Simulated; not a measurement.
# F12K2Y2Cs4, PBE: a self-consistent calculation at fixed positions

Program: an electronic-structure code (development build), plane waves with its own PAW datasets. The cell is disordered. It was generated, and needn't be a real material.

## Input

Lengths are in Å, energies in eV and positions fractional. Keys for the starting density, mixing and convergence are left out.

```yaml
crystal:
  lattice:
    - [8.698467, 0.91442, 0.640711]
    - [0.283532, 6.869279, -0.239594]
    - [0.322258, -0.796975, 7.443098]
  atoms:
    - { symbol: F, position: [0.388155, 0.457626, 0.396503] }
    - { symbol: F, position: [0.39333, 0.17234, 0.157218] }
    - { symbol: F, position: [0.328068, 0.951886, 0.132856] }
    - { symbol: F, position: [0.867528, 0.462381, 0.246637] }
    - { symbol: F, position: [0.886144, 0.383858, 0.020479] }
    - { symbol: F, position: [0.494734, 0.859668, 0.311443] }
    - { symbol: F, position: [0.772838, 0.71915, 0.042093] }
    - { symbol: F, position: [0.390576, 0.582892, 0.605376] }
    - { symbol: F, position: [0.817617, 0.002338, 0.735482] }
    - { symbol: F, position: [0.167843, 0.190832, 0.655056] }
    - { symbol: F, position: [0.91085, 0.62448, 0.418283] }
    - { symbol: F, position: [0.751957, 0.218057, 0.624946] }
    - { symbol: K, position: [0.766498, 0.949408, 0.345526] }
    - { symbol: K, position: [0.12226, 0.317344, 0.352071] }
    - { symbol: "Y", position: [0.915881, 0.546197, 0.744917] }
    - { symbol: "Y", position: [0.622256, 0.350377, 0.166694] }
    - { symbol: Cs, position: [0.292118, 0.434215, 0.918452] }
    - { symbol: Cs, position: [0.538137, 0.855594, 0.812163] }
    - { symbol: Cs, position: [0.183826, 0.819567, 0.435645] }
    - { symbol: Cs, position: [0.057191, 0.977416, 0.958318] }
kpoints:
  mp_grid: { grid: [2, 3, 3], shift: [0.0, 0.5, 0.0] }
magnetization:
  spin_polarized: false
scf:
  occupations: { method: methfessel_paxton, width: 0.1264 }
  lower_state_search: "off"
hamiltonian:
  pseudopotentials: { kind: paw }
  xc: pbe
basis:
  ecutwfc: 420
```

## Result

- Free energy: -43156.8025 eV per cell, -2157.8401 eV per atom (its zero depends on the PAW datasets)
- Energy extrapolated to zero smearing: -43156.7948 eV per cell
- Valence electrons: 160
- k-points at the start of the run: 10
- Spin: not polarised

Electrons near each atom are the smooth valence density's integral over a sphere (radii in Å: F 0.96, K 1.40, Y 1.40, Cs 1.40). The spheres may overlap, only waves up to 11 Å⁻¹ are summed, and the values aren't ionic charges.

| Atom | Electrons |
|---|---|
| F 1 | 6.66 |
| F 2 | 6.67 |
| F 3 | 6.68 |
| F 4 | 6.72 |
| F 5 | 6.70 |
| F 6 | 6.63 |
| F 7 | 6.65 |
| F 8 | 6.67 |
| F 9 | 6.64 |
| F 10 | 6.66 |
| F 11 | 6.69 |
| F 12 | 6.61 |
| K 13 | 7.88 |
| K 14 | 7.89 |
| Y 15 | 8.57 |
| Y 16 | 8.55 |
| Cs 17 | 6.71 |
| Cs 18 | 6.71 |
| Cs 19 | 6.72 |
| Cs 20 | 6.71 |

Long-wave Fourier components of the smooth valence density, as its integral over the cell times exp(-iG·r), in electrons:

| h k l | d, Å | Re | Im |
|---|---|---|---|
| 1 0 0 | 8.611 | 5.51 | 6.51 |
| 0 0 1 | 7.360 | -2.58 | -14.8 |
| 0 1 0 | 6.725 | -7.20 | -3.89 |
| 1 0 1 | 5.981 | -5.24 | 18.4 |
| 1 1 0 | 5.765 | -14.8 | -7.14 |
| 0 1 -1 | 5.403 | 7.19 | -7.06 |
| 1 0 -1 | 5.275 | 0.27 | -5.42 |
| 1 -1 0 | 4.933 | -2.67 | 1.41 |
| 1 1 -1 | 4.651 | -2.24 | -22.5 |
| 0 1 1 | 4.618 | 2.95 | -0.80 |
| 1 -1 1 | 4.506 | -18.6 | -10.7 |
| 1 1 1 | 4.433 | -14.6 | -0.75 |
| 2 0 0 | 4.305 | -12.2 | 31.1 |
| 2 0 1 | 3.940 | 5.00 | 0.67 |

This state isn't known to be the ground state.
